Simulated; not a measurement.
# Bi2O4BrLa, a composed functional: a self-consistent calculation at fixed positions

Program: an electronic-structure code (development build), plane waves with its own PAW datasets. The cell is a known structure type with other elements put in, at an estimated volume. It was generated, and needn't be a real material.

## Input

Lengths are in Å, energies in eV and positions fractional. Keys for the starting density, mixing and convergence are left out.

```yaml
crystal:
  lattice:
    - [3.974023, 0.0, 0.0]
    - [0.0, 3.974023, 0.0]
    - [0.0, 0.0, 9.41254]
  atoms:
    - { symbol: Bi, position: [0.5, 0.5, 0.7285] }
    - { symbol: Bi, position: [0.5, 0.5, 0.2715] }
    - { symbol: O, position: [0.5, 0.0, 0.85] }
    - { symbol: O, position: [0.0, 0.5, 0.85] }
    - { symbol: O, position: [0.5, 0.0, 0.15] }
    - { symbol: O, position: [0.0, 0.5, 0.15] }
    - { symbol: Br, position: [0.0, 0.0, 0.5] }
    - { symbol: La, position: [0.0, 0.0, 0.0] }
kpoints:
  mp_grid: { grid: [3, 3, 1], shift: [0, 0, 0] }
magnetization:
  spin_polarized: false
scf:
  occupations: { method: fermi_dirac, width: 0.0236 }
hamiltonian:
  pseudopotentials: { kind: paw }
  xc: { preset: r2scan0, exx: 0.051 }
total_charge: 1
basis:
  ecutwfc: 500
```

## Result

The hybrid ran on the mesh above. Its free energy and density were then corrected to a 5×5×2 mesh, by adding the change that an r2SCAN run showed between the two meshes.

- Free energy: -36166.2083 eV per cell, -4520.7760 eV per atom (its zero depends on the PAW datasets)
- Valence electrons: 71
- k-points at the start of the run: 3
- Spin: not polarised

Electrons near each atom are the smooth valence density's integral over a sphere (radii in Å: Bi 1.40, O 0.95, Br 1.40, La 1.40). The spheres may overlap, only waves up to 11 Å⁻¹ are summed, and the values aren't ionic charges.

| Atom | Electrons |
|---|---|
| Bi 1 | 12.49 |
| Bi 2 | 12.49 |
| O 3 | 5.65 |
| O 4 | 5.65 |
| O 5 | 5.65 |
| O 6 | 5.65 |
| Br 7 | 5.96 |
| La 8 | 8.24 |

Long-wave Fourier components of the smooth valence density, as its integral over the cell times exp(-iG·r), in electrons:

| h k l | d, Å | Re | Im |
|---|---|---|---|
| 0 0 1 | 9.412 | 13.4 | 0.00 |
| 0 0 2 | 4.706 | -16.0 | 0.00 |
| 0 1 0 | 3.974 | -9.40 | 0.00 |
| 1 0 0 | 3.974 | -9.40 | 0.00 |
| 0 1 1 | 3.661 | 4.15 | 0.00 |
| 0 1 -1 | 3.661 | 4.15 | 0.00 |
| 1 0 1 | 3.661 | 4.15 | 0.00 |
| 1 0 -1 | 3.661 | 4.15 | 0.00 |
| 0 0 3 | 3.138 | -10.0 | 0.00 |
| 0 1 2 | 3.036 | 22.3 | 0.00 |
| 0 1 -2 | 3.036 | 22.3 | 0.00 |
| 1 0 2 | 3.036 | 22.3 | 0.00 |
| 1 0 -2 | 3.036 | 22.3 | 0.00 |
| 1 1 0 | 2.810 | 3.33 | 0.00 |

This state isn't known to be the ground state.
